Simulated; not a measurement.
# ZrRu3B2PtIr, PBE: a self-consistent calculation at fixed positions

Program: an electronic-structure code (development build), plane waves with its own PAW datasets. The cell is a stack of two films. It was generated, and needn't be a real material.

## Input

Lengths are in Å, energies in eV and positions fractional. Keys for the starting density, mixing and convergence are left out.

```yaml
crystal:
  lattice:
    - [2.976568, -0.018145, 0.018384]
    - [-0.029412, 4.805768, 0.071569]
    - [0.046091, 0.110693, 7.539155]
  atoms:
    - { symbol: Zr, position: [0.638186, 0.542168, 0.518168] }
    - { symbol: Ru, position: [0.092861, 0.029255, 0.527116] }
    - { symbol: Ru, position: [0.082693, 0.304367, 0.209768] }
    - { symbol: Ru, position: [0.103154, 0.822259, 0.206653] }
    - { symbol: B, position: [0.60239, 0.040398, 0.305928] }
    - { symbol: B, position: [0.607989, 0.553737, 0.092023] }
    - { symbol: Pt, position: [0.112207, 0.727758, 0.808186] }
    - { symbol: Ir, position: [0.601788, 0.253527, 0.792892] }
kpoints:
  mp_grid: { grid: [6, 4, 3], shift: [0.5, 0.0, 0.5] }
magnetization:
  spin_polarized: false
scf:
  occupations: { method: fermi_dirac }
  lower_state_search: "off"
hamiltonian:
  pseudopotentials: { kind: paw }
  xc: pbe
basis:
  ecutwfc: 420
```

## Result

- Free energy: -46588.8345 eV per cell, -5823.6043 eV per atom (its zero depends on the PAW datasets)
- Energy extrapolated to zero smearing: -46588.7346 eV per cell
- Valence electrons: 101
- k-points at the start of the run: 36
- Spin: not polarised

Electrons near each atom are the smooth valence density's integral over a sphere (radii in Å: Zr 1.40, Ru 1.40, B 1.15, Pt 1.40, Ir 1.40). The spheres may overlap, only waves up to 11 Å⁻¹ are summed, and the values aren't ionic charges.

| Atom | Electrons |
|---|---|
| Zr 1 | 10.42 |
| Ru 2 | 15.56 |
| Ru 3 | 15.96 |
| Ru 4 | 16.03 |
| B 5 | 3.70 |
| B 6 | 3.01 |
| Pt 7 | 17.05 |
| Ir 8 | 15.94 |

Long-wave Fourier components of the smooth valence density, as its integral over the cell times exp(-iG·r), in electrons:

| h k l | d, Å | Re | Im |
|---|---|---|---|
| 0 0 1 | 7.536 | -5.99 | 1.80 |
| 0 1 0 | 4.804 | 3.33 | 0.38 |
| 0 1 1 | 4.106 | -7.45 | -0.59 |
| 0 1 -1 | 3.998 | -5.51 | 5.13 |
| 0 0 2 | 3.768 | -22.4 | -2.79 |
| 0 1 2 | 3.009 | 0.87 | -0.23 |
| 1 0 0 | 2.976 | 18.3 | -10.7 |
| 0 1 -2 | 2.923 | 4.11 | 2.81 |
| 1 0 1 | 2.780 | -6.96 | -14.4 |
| 1 0 -1 | 2.756 | 7.44 | 9.70 |
| 1 -1 0 | 2.544 | -0.35 | -18.5 |
| 1 1 0 | 2.516 | 18.5 | 2.54 |
| 0 0 3 | 2.512 | -35.7 | 6.64 |
| 1 -1 -1 | 2.414 | -25.4 | 9.44 |

This state isn't known to be the ground state.
